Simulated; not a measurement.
# Ti2F6, r2SCAN: a self-consistent calculation at fixed positions

Program: an electronic-structure code (development build), plane waves with its own PAW datasets. The cell is a known structure type with other elements put in, at an estimated volume. It was generated, and needn't be a real material.

## Input

Lengths are in Å, energies in eV and positions fractional. Keys for the starting density, mixing and convergence are left out.

```yaml
crystal:
  lattice:
    - [2.50975658, 4.34702292, 0.0]
    - [-2.50975658, 4.34702292, 0.0]
    - [0.0, -2.89801561, 4.43406915]
  atoms:
    - { symbol: Ti, position: [0.0, 0.0, 0.0], spin: 1.0 }
    - { symbol: Ti, position: [0.5, 0.5, 0.5], spin: 1.0 }
    - { symbol: F, position: [0.8653, 0.6347, 0.75] }
    - { symbol: F, position: [0.25, 0.8653, 0.75] }
    - { symbol: F, position: [0.6347, 0.25, 0.75] }
    - { symbol: F, position: [0.1347, 0.3653, 0.25] }
    - { symbol: F, position: [0.75, 0.1347, 0.25] }
    - { symbol: F, position: [0.3653, 0.75, 0.25] }
kpoints:
  mp_grid: { grid: [4, 4, 4], shift: [0.0, 0.0, 0.0] }
magnetization:
  spin_polarized: true
scf:
  occupations: { method: gaussian, width: 0.0613 }
hamiltonian:
  pseudopotentials: { kind: paw }
  xc: r2scan
basis:
  ecutwfc: 500
```

## Result

- Free energy: -9878.7105 eV per cell, -1234.8388 eV per atom (its zero depends on the PAW datasets)
- Energy extrapolated to zero smearing: -9878.7103 eV per cell
- Valence electrons: 66
- k-points at the start of the run: 36 (the crystal's symmetry wasn't imposed)
- Spin: collinear
- Total spin moment of the cell: about 2.0 μB

Electrons near each atom are the smooth valence density's integral over a sphere (radii in Å: Ti 1.40, F 0.96). The spheres may overlap, only waves up to 11 Å⁻¹ are summed, and the values aren't ionic charges. The spin moments are the program's own, from other spheres that don't overlap.

| Atom | Electrons | Spin moment, μB |
|---|---|---|
| Ti 1 | 12.04 | 0.71 |
| Ti 2 | 12.04 | 0.71 |
| F 3 | 6.82 | 0.00 |
| F 4 | 6.82 | 0.01 |
| F 5 | 6.82 | 0.00 |
| F 6 | 6.82 | 0.00 |
| F 7 | 6.82 | 0.01 |
| F 8 | 6.82 | 0.00 |

Long-wave Fourier components of the smooth valence density, as its integral over the cell times exp(-iG·r), in electrons:

| h k l | d, Å | Re | Im |
|---|---|---|---|
| 0 1 0 | 4.132 | -0.04 | 0.00 |
| 1 1 -1 | 4.132 | 0.03 | 0.00 |
| 0 1 -1 | 3.639 | 22.2 | 0.00 |
| 1 0 -1 | 3.639 | 22.2 | 0.00 |
| 1 1 0 | 3.639 | 22.2 | 0.00 |
| 1 0 1 | 2.641 | 7.96 | 0.00 |
| 0 1 1 | 2.641 | 8.00 | 0.00 |
| 1 1 -2 | 2.641 | 8.00 | 0.00 |
| 1 -1 0 | 2.510 | -1.17 | 0.00 |
| 1 2 -1 | 2.510 | -1.10 | 0.00 |
| 2 1 -1 | 2.510 | -1.17 | 0.00 |
| 0 1 -2 | 2.269 | 0.16 | 0.00 |
| 1 1 1 | 2.269 | -0.16 | 0.00 |
| 0 0 2 | 2.217 | -15.6 | 0.00 |

This state isn't known to be the ground state.
